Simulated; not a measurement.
# NNiLi, r2SCAN: a self-consistent calculation at fixed positions

Program: an electronic-structure code (development build), plane waves with its own PAW datasets. The cell is a known structure type with other elements put in, at an estimated volume. It was generated, and needn't be a real material.

## Input

Lengths are in Å, energies in eV and positions fractional. Keys for the starting density, mixing and convergence are left out.

```yaml
crystal:
  lattice:
    - [0.0, 2.338732, 2.338732]
    - [2.338732, 0.0, 2.338732]
    - [2.338732, 2.338732, 0.0]
  atoms:
    - { symbol: "N", position: [0.0, 0.0, 0.0] }
    - { symbol: Ni, position: [0.75, 0.75, 0.75] }
    - { symbol: Li, position: [0.25, 0.25, 0.25] }
kpoints:
  mp_grid: { grid: [7, 7, 7], shift: [0.0, 0.0, 0.0] }
magnetization:
  spin_polarized: false
scf:
  occupations: { method: fermi_dirac, width: 0.0192 }
  lower_state_search: "off"
hamiltonian:
  pseudopotentials: { kind: paw }
  xc: r2scan
basis:
  ecutwfc: 500
```

## Result

- Free energy: -6435.2110 eV per cell, -2145.0703 eV per atom (its zero depends on the PAW datasets)
- Energy extrapolated to zero smearing: -6435.2086 eV per cell
- Valence electrons: 26
- k-points at the start of the run: 20
- Spin: not polarised

Electrons near each atom are the smooth valence density's integral over a sphere (radii in Å: N 1.02, Ni 1.38, Li 1.40). The spheres may overlap, only waves up to 11 Å⁻¹ are summed, and the values aren't ionic charges.

| Atom | Electrons |
|---|---|
| N 1 | 4.87 |
| Ni 2 | 18.04 |
| Li 3 | 4.07 |

Long-wave Fourier components of the smooth valence density, as the integral over the cell of the density times exp(-iG·r), in electrons:

| h k l | d, Å | Re | Im |
|---|---|---|---|
| 0 0 1 | 2.700 | 3.11 | 11.1 |
| 0 1 0 | 2.700 | 3.11 | 11.1 |
| 1 0 0 | 2.700 | 3.11 | 11.1 |
| 1 1 1 | 2.700 | 3.11 | -11.1 |
| 0 1 1 | 2.339 | -10.8 | 0.00 |
| 1 0 1 | 2.339 | -10.8 | 0.00 |
| 1 1 0 | 2.339 | -10.8 | 0.00 |
| 0 1 -1 | 1.654 | 11.4 | 0.00 |
| 1 0 -1 | 1.654 | 11.4 | 0.00 |
| 1 1 2 | 1.654 | 11.4 | 0.00 |
| 1 2 1 | 1.654 | 11.4 | 0.00 |
| 1 -1 0 | 1.654 | 11.4 | 0.00 |
| 2 1 1 | 1.654 | 11.4 | 0.00 |
| 1 1 -1 | 1.410 | 0.79 | 6.10 |

This state isn't known to be the ground state. Spin polarisation was switched off, and a magnetic state may lie much lower.
